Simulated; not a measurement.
# F6FeNb, PBE0: a self-consistent calculation at fixed positions

Program: an electronic-structure code (development build), plane waves with its own PAW datasets. The cell is strained, with displaced atoms. It was generated, and needn't be a real material.

## Input

Lengths are in Å, energies in eV and positions fractional. Keys for the starting density, mixing and convergence are left out.

```yaml
crystal:
  lattice:
    - [2.651919, 4.626514, 0.060536]
    - [-2.705119, 4.657229, 0.067949]
    - [0.011254, -3.029737, 4.680368]
  atoms:
    - { symbol: F, position: [0.3684, 0.142569, 0.267618] }
    - { symbol: F, position: [0.746213, 0.354149, 0.264548] }
    - { symbol: F, position: [0.169138, 0.731347, 0.256731] }
    - { symbol: F, position: [0.630131, 0.803732, 0.722604] }
    - { symbol: F, position: [0.267873, 0.660583, 0.733782] }
    - { symbol: F, position: [0.830975, 0.263356, 0.731669] }
    - { symbol: Fe, position: [0.013302, 0.999358, 0.004272] }
    - { symbol: Nb, position: [0.484786, 0.527144, 0.513955] }
kpoints:
  mp_grid: { grid: [3, 3, 2], shift: [0, 0, 0] }
magnetization:
  spin_polarized: false
scf:
  occupations: { method: fermi_dirac }
hamiltonian:
  pseudopotentials: { kind: paw }
  xc: pbe0
basis:
  ecutwfc: 420
```

## Result

The hybrid ran on the mesh above. Its free energy and density were then corrected to a 4×4×4 mesh, by adding the change that a PBE run showed between the two meshes.

- Free energy: -13883.8491 eV per cell, -1735.4811 eV per atom (its zero depends on the PAW datasets)
- Valence electrons: 71
- k-points at the start of the run: 10
- Spin: not polarised

Electrons near each atom are the smooth valence density's integral over a sphere (radii in Å: F 0.96, Fe 1.40, Nb 1.40). The spheres may overlap, only waves up to 11 Å⁻¹ are summed, and the values aren't ionic charges.

| Atom | Electrons |
|---|---|
| F 1 | 6.75 |
| F 2 | 6.78 |
| F 3 | 6.82 |
| F 4 | 6.92 |
| F 5 | 6.91 |
| F 6 | 6.79 |
| Fe 7 | 15.27 |
| Nb 8 | 13.07 |

Long-wave Fourier components of the smooth valence density, as its integral over the cell times exp(-iG·r), in electrons:

| h k l | d, Å | Re | Im |
|---|---|---|---|
| 0 0 1 | 4.722 | 0.20 | 0.17 |
| 0 1 0 | 4.450 | 1.99 | 2.73 |
| 1 0 0 | 4.404 | 1.05 | -1.92 |
| 1 1 -1 | 4.374 | 0.45 | -1.41 |
| 1 1 0 | 3.931 | 29.8 | -4.56 |
| 0 1 -1 | 3.866 | 29.0 | 0.78 |
| 1 0 -1 | 3.847 | 28.8 | 0.65 |
| 0 1 1 | 2.842 | 9.96 | -3.01 |
| 1 0 1 | 2.826 | 11.4 | -2.16 |
| 1 1 -2 | 2.779 | 9.95 | 2.97 |
| 1 2 -1 | 2.692 | 5.25 | -5.15 |
| 1 -1 0 | 2.678 | 1.95 | 0.21 |
| 2 1 -1 | 2.666 | 3.90 | -0.55 |
| 1 1 1 | 2.448 | 7.52 | 1.32 |

This state isn't known to be the ground state.
